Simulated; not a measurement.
# Mo2, r2SCAN: a self-consistent calculation at fixed positions

Program: an electronic-structure code (development build), plane waves with its own PAW datasets. The system is an isolated atom, molecule or cluster in a periodic box.

## Input

Lengths are in Å, energies in eV and positions fractional. Keys for the starting density, mixing and convergence are left out.

```yaml
crystal:
  lattice:
    - [9.207333, 0.0, 0.0]
    - [0.0, 11.301814, 0.0]
    - [0.0, 0.0, 12.112269]
  atoms:
    - { symbol: Mo, position: [0.382335, 0.088345, 0.243822] }
    - { symbol: Mo, position: [0.29488, 0.216217, 0.964504] }
kpoints:
  mp_grid: { grid: [1, 1, 1], shift: [0.0, 0.0, 0.0] }
magnetization:
  spin_polarized: false
scf:
  occupations: { method: fermi_dirac }
  lower_state_search: "off"
hamiltonian:
  pseudopotentials: { kind: paw }
  xc: r2scan
basis:
  ecutwfc: 500
```

## Result

- Free energy: -9915.6139 eV per cell, -4957.8070 eV per atom (its zero depends on the PAW datasets)
- Energy extrapolated to zero smearing: -9915.3826 eV per cell
- Valence electrons: 28
- k-points at the start of the run: 1
- Spin: not polarised

Electrons near each atom are the smooth valence density's integral over a sphere (radii in Å: Mo 1.40). The spheres may overlap, only waves up to 11 Å⁻¹ are summed, and the values aren't ionic charges.

| Atom | Electrons |
|---|---|
| Mo 1 | 12.08 |
| Mo 2 | 12.08 |

Long-wave Fourier components of the smooth valence density, as its integral over the cell times exp(-iG·r), in electrons:

| h k l | d, Å | Re | Im |
|---|---|---|---|
| 0 0 1 | 12.112 | 13.7 | -10.5 |
| 0 1 0 | 11.302 | 14.1 | -20.0 |
| 1 0 0 | 9.207 | -13.1 | -21.1 |
| 0 1 1 | 8.263 | -0.92 | -22.6 |
| 0 1 -1 | 8.263 | 7.28 | -2.27 |
| 1 0 1 | 7.330 | -9.66 | -3.63 |
| 1 0 -1 | 7.330 | 1.99 | -20.3 |
| 1 1 0 | 7.138 | -24.3 | -1.39 |
| 1 -1 0 | 7.138 | 7.51 | -17.8 |
| 1 1 1 | 6.150 | -14.3 | 9.75 |
| 1 1 -1 | 6.150 | -9.74 | -8.40 |
| 1 -1 1 | 6.150 | -0.18 | -0.71 |
| 1 -1 -1 | 6.150 | 20.1 | -11.4 |
| 0 0 2 | 6.056 | -1.03 | 3.83 |

A later search on this cell and these settings reached a state 1.3 meV per atom lower, so the state above isn't the ground state.
